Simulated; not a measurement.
# PbMnRh2, a composed functional: a self-consistent calculation at fixed positions

Program: an electronic-structure code (development build), plane waves with its own PAW datasets. The cell is strained, with displaced atoms. It was generated, and needn't be a real material.

## Input

Lengths are in Å, energies in eV and positions fractional. Keys for the starting density, mixing and convergence are left out.

```yaml
crystal:
  lattice:
    - [-0.037181, 3.176866, 3.167809]
    - [3.194881, -0.025087, 3.155715]
    - [3.161782, 3.131673, 0.008012]
  atoms:
    - { symbol: Pb, position: [0.487013, 0.498689, 0.505023] }
    - { symbol: Mn, position: [0.054603, 0.019643, 0.983865] }
    - { symbol: Rh, position: [0.321076, 0.253062, 0.195256] }
    - { symbol: Rh, position: [0.668128, 0.785926, 0.76268] }
kpoints:
  mp_grid: { grid: [5, 5, 5], shift: [0.0, 0.0, 0.5] }
magnetization:
  spin_polarized: false
scf:
  occupations: { method: fermi_dirac, width: 0.1098 }
  lower_state_search: "off"
hamiltonian:
  pseudopotentials: { kind: paw }
  xc:
    exchange: { pbe: { weight: 1.0, kappa: 1.223, mu: 0.2647 } }
    correlation: pbe
basis:
  ecutwfc: 420
```

## Result

- Free energy: -28797.6965 eV per cell, -7199.4241 eV per atom (its zero depends on the PAW datasets)
- Energy extrapolated to zero smearing: -28797.5195 eV per cell
- Valence electrons: 63
- k-points at the start of the run: 63
- Spin: not polarised

Electrons near each atom are the smooth valence density's integral over a sphere (radii in Å: Pb 1.40, Mn 1.40, Rh 1.40). The spheres may overlap, only waves up to 11 Å⁻¹ are summed, and the values aren't ionic charges.

| Atom | Electrons |
|---|---|
| Pb 1 | 12.39 |
| Mn 2 | 14.55 |
| Rh 3 | 16.42 |
| Rh 4 | 16.46 |

Long-wave Fourier components of the smooth valence density, as its integral over the cell times exp(-iG·r), in electrons:

| h k l | d, Å | Re | Im |
|---|---|---|---|
| 1 0 0 | 3.701 | -9.59 | -5.05 |
| 0 1 0 | 3.682 | 5.06 | -1.83 |
| 1 1 1 | 3.644 | 5.95 | -4.45 |
| 0 0 1 | 3.631 | 7.74 | 2.11 |
| 0 1 1 | 3.196 | -2.69 | -0.63 |
| 1 0 1 | 3.166 | -3.01 | -5.81 |
| 1 1 0 | 3.158 | -3.31 | -2.30 |
| 1 -1 0 | 2.275 | 26.7 | 0.64 |
| 1 0 -1 | 2.248 | 24.7 | -4.19 |
| 1 2 1 | 2.245 | 28.2 | -4.83 |
| 2 1 1 | 2.243 | 23.9 | -3.74 |
| 0 1 -1 | 2.229 | 28.2 | -5.57 |
| 1 1 2 | 2.225 | 28.4 | 0.69 |
| 1 -1 -1 | 1.937 | 11.9 | -2.52 |

This state isn't known to be the ground state.
